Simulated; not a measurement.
# Fe2F9, a composed functional: a self-consistent calculation at fixed positions

Program: an electronic-structure code (development build), plane waves with its own PAW datasets. The cell is a crystal's, with a point defect. It was generated, and needn't be a real material.

## Input

Lengths are in Å, energies in eV and positions fractional. Keys for the starting density, mixing and convergence are left out.

```yaml
crystal:
  lattice:
    - [2.737059, 4.511775, -0.00526]
    - [-2.776653, 4.534635, 0.032226]
    - [-0.048011, 0.01994, 6.496781]
  atoms:
    - { symbol: Fe, position: [0.330768, 0.33409, 0.671098], spin: 4.0 }
    - { symbol: Fe, position: [0.663184, 0.664569, 0.31311], spin: 4.0 }
    - { symbol: F, position: [0.6745, 0.016471, 0.500595] }
    - { symbol: F, position: [0.331073, 0.647944, 0.520398] }
    - { symbol: F, position: [0.017946, 0.332095, 0.500543] }
    - { symbol: F, position: [0.167542, 0.658613, 0.168285] }
    - { symbol: F, position: [0.16891, 0.162413, 0.169758] }
    - { symbol: F, position: [0.657035, 0.158825, 0.143343] }
    - { symbol: F, position: [0.830906, 0.348879, 0.821652] }
    - { symbol: F, position: [0.339957, 0.816182, 0.845688] }
    - { symbol: F, position: [0.824506, 0.816264, 0.82443] }
kpoints:
  mp_grid: { grid: [4, 4, 3], shift: [0.5, 0.5, 0.0] }
magnetization:
  spin_polarized: true
scf:
  occupations: { method: methfessel_paxton, width: 0.0276 }
hamiltonian:
  pseudopotentials: { kind: paw }
  xc: { exchange: r2scan, correlation: pbe }
basis:
  ecutwfc: 500
```

## Result

- Free energy: -16240.2091 eV per cell, -1476.3826 eV per atom (its zero depends on the PAW datasets)
- Energy extrapolated to zero smearing: -16240.2092 eV per cell
- Valence electrons: 95
- k-points at the start of the run: 24
- Spin: collinear
- Total spin moment of the cell: about 13.0 μB

Electrons near each atom are the smooth valence density's integral over a sphere (radii in Å: Fe 1.40, F 0.96). The spheres may overlap, only waves up to 11 Å⁻¹ are summed, and the values aren't ionic charges. The spin moments are the program's own, from other spheres that don't overlap.

| Atom | Electrons | Spin moment, μB |
|---|---|---|
| Fe 1 | 14.64 | 3.90 |
| Fe 2 | 14.20 | 3.88 |
| F 3 | 6.64 | 0.23 |
| F 4 | 6.69 | 0.23 |
| F 5 | 6.67 | 0.25 |
| F 6 | 6.47 | 0.56 |
| F 7 | 6.42 | 0.68 |
| F 8 | 6.43 | 0.66 |
| F 9 | 6.47 | 0.58 |
| F 10 | 6.41 | 0.70 |
| F 11 | 6.42 | 0.69 |

Long-wave Fourier components of the smooth valence density, as its integral over the cell times exp(-iG·r), in electrons:

| h k l | d, Å | Re | Im |
|---|---|---|---|
| 0 0 1 | 6.496 | -12.0 | 0.84 |
| 0 1 0 | 4.726 | -9.20 | -0.09 |
| 1 0 0 | 4.690 | -7.46 | -0.72 |
| 1 1 0 | 4.523 | -7.84 | 1.13 |
| 0 1 1 | 3.849 | 18.2 | 0.83 |
| 1 0 -1 | 3.819 | -2.65 | 1.30 |
| 0 1 -1 | 3.794 | -0.61 | 3.93 |
| 1 0 1 | 3.787 | 15.5 | 1.57 |
| 1 1 1 | 3.722 | -2.30 | -1.43 |
| 1 1 -1 | 3.702 | 17.5 | -2.49 |
| 0 0 2 | 3.248 | -13.2 | -3.85 |
| 1 -1 0 | 2.757 | 3.77 | 14.3 |
| 0 1 2 | 2.696 | -16.6 | -3.18 |
| 1 0 -2 | 2.682 | 24.5 | -2.61 |

This state isn't known to be the ground state.
